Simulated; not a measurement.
# ReO3, a composed functional: a self-consistent calculation at fixed positions

Program: an electronic-structure code (development build), plane waves with its own PAW datasets. The cell is strained, with displaced atoms. It was generated, and needn't be a real material.

## Input

Lengths are in Å, energies in eV and positions fractional. Keys for the starting density, mixing and convergence are left out.

```yaml
crystal:
  lattice:
    - [3.740473, -0.02261, 0.003224]
    - [-0.02261, 3.767217, -0.037905]
    - [0.003224, -0.037905, 3.936654]
  atoms:
    - { symbol: Re, position: [0.998479, 0.987731, 0.985954] }
    - { symbol: O, position: [0.503743, 0.005958, 0.997726] }
    - { symbol: O, position: [0.988392, 0.499544, 0.997837] }
    - { symbol: O, position: [0.996874, 0.001672, 0.508823] }
kpoints:
  mp_grid: { grid: [3, 3, 3], shift: [0, 0, 0] }
magnetization:
  spin_polarized: false
scf:
  occupations: { method: cold, width: 0.0188 }
hamiltonian:
  pseudopotentials: { kind: paw }
  xc: { exchange: pbe, correlation: pbe, exx: { coeff: 0.057 } }
basis:
  ecutwfc: 420
```

## Result

The hybrid ran on the mesh above. Its free energy and density were then corrected to a 5×5×5 mesh, by adding the change that a PBE run showed between the two meshes.

- Free energy: -12568.6908 eV per cell, -3142.1727 eV per atom (its zero depends on the PAW datasets)
- Valence electrons: 33
- k-points at the start of the run: 14
- Spin: not polarised

Electrons near each atom are the smooth valence density's integral over a sphere (radii in Å: Re 1.40, O 0.95). The spheres may overlap, only waves up to 11 Å⁻¹ are summed, and the values aren't ionic charges.

| Atom | Electrons |
|---|---|
| Re 1 | 14.69 |
| O 2 | 5.81 |
| O 3 | 5.80 |
| O 4 | 5.70 |

Long-wave Fourier components of the smooth valence density, as the integral over the cell of the density times exp(-iG·r), in electrons:

| h k l | d, Å | Re | Im |
|---|---|---|---|
| 0 0 1 | 3.936 | 14.9 | 1.32 |
| 0 1 0 | 3.767 | 14.6 | 0.50 |
| 1 0 0 | 3.740 | 14.6 | 0.67 |
| 0 1 -1 | 2.748 | 3.03 | -0.45 |
| 1 0 1 | 2.713 | 2.91 | 1.27 |
| 1 0 -1 | 2.709 | 2.94 | -0.49 |
| 0 1 1 | 2.695 | 2.84 | 1.31 |
| 1 -1 0 | 2.670 | 2.86 | -0.70 |
| 1 1 0 | 2.638 | 2.79 | 0.59 |
| 1 -1 1 | 2.225 | -4.83 | -0.16 |
| 1 1 -1 | 2.204 | -4.78 | -0.19 |
| 1 -1 -1 | 2.194 | -4.84 | -1.32 |
| 1 1 1 | 2.179 | -4.84 | 0.96 |
| 0 0 2 | 1.968 | 13.2 | 0.61 |

This state isn't known to be the ground state.
